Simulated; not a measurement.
# Co4Rh4As4, PBE: a self-consistent calculation at fixed positions

Program: an electronic-structure code (development build), plane waves with its own PAW datasets. The cell is strained, with displaced atoms. It was generated, and needn't be a real material.

## Input

Lengths are in Å, energies in eV and positions fractional. Keys for the starting density, mixing and convergence are left out.

```yaml
crystal:
  lattice:
    - [6.036182, -0.00534, -0.032155]
    - [-0.00338, 3.807172, 0.005646]
    - [-0.038192, 0.010594, 7.205151]
  atoms:
    - { symbol: Co, position: [0.858349, 0.253601, 0.059611] }
    - { symbol: Co, position: [0.62735, 0.744546, 0.562845] }
    - { symbol: Co, position: [0.359126, 0.238098, 0.440784] }
    - { symbol: Co, position: [0.14226, 0.751248, 0.941571] }
    - { symbol: Rh, position: [0.96911, 0.243316, 0.673403] }
    - { symbol: Rh, position: [0.533491, 0.74487, 0.17423] }
    - { symbol: Rh, position: [0.463143, 0.246681, 0.818444] }
    - { symbol: Rh, position: [0.034924, 0.75983, 0.32673] }
    - { symbol: As, position: [0.255387, 0.254132, 0.118135] }
    - { symbol: As, position: [0.249572, 0.747571, 0.619962] }
    - { symbol: As, position: [0.746193, 0.238539, 0.37862] }
    - { symbol: As, position: [0.761237, 0.745004, 0.878482] }
kpoints:
  mp_grid: { grid: [3, 5, 3], shift: [0.0, 0.0, 0.5] }
magnetization:
  spin_polarized: false
scf:
  occupations: { method: fermi_dirac }
  lower_state_search: "off"
hamiltonian:
  pseudopotentials: { kind: paw }
  xc: pbe
basis:
  ecutwfc: 420
```

## Result

- Free energy: -65543.9536 eV per cell, -5461.9961 eV per atom (its zero depends on the PAW datasets)
- Energy extrapolated to zero smearing: -65543.7587 eV per cell
- Valence electrons: 196
- k-points at the start of the run: 23
- Spin: not polarised

Electrons near each atom are the smooth valence density's integral over a sphere (radii in Å: Co 1.39, Rh 1.40, As 1.40). The spheres may overlap, only waves up to 11 Å⁻¹ are summed, and the values aren't ionic charges.

| Atom | Electrons |
|---|---|
| Co 1 | 16.92 |
| Co 2 | 16.96 |
| Co 3 | 16.98 |
| Co 4 | 16.97 |
| Rh 5 | 16.25 |
| Rh 6 | 16.23 |
| Rh 7 | 16.22 |
| Rh 8 | 16.24 |
| As 9 | 14.47 |
| As 10 | 14.54 |
| As 11 | 14.44 |
| As 12 | 14.45 |

Long-wave Fourier components of the smooth valence density, as its integral over the cell times exp(-iG·r), in electrons:

| h k l | d, Å | Re | Im |
|---|---|---|---|
| 0 0 1 | 7.205 | -0.55 | 0.67 |
| 1 0 0 | 6.036 | -0.86 | -1.64 |
| 1 0 -1 | 4.651 | 11.2 | 0.53 |
| 1 0 1 | 4.603 | 12.4 | 1.17 |
| 0 1 0 | 3.807 | 1.53 | 0.05 |
| 0 0 2 | 3.602 | 13.6 | -1.24 |
| 0 1 1 | 3.370 | -9.54 | -0.37 |
| 0 1 -1 | 3.362 | 5.09 | 1.09 |
| 1 -1 0 | 3.223 | 0.24 | -1.09 |
| 1 1 0 | 3.218 | 1.40 | -0.37 |
| 1 0 -2 | 3.108 | 7.03 | -3.25 |
| 1 0 2 | 3.079 | -5.88 | 1.05 |
| 2 0 0 | 3.018 | -8.96 | 1.25 |
| 1 -1 -1 | 2.951 | -3.03 | -1.20 |

This state isn't known to be the ground state.
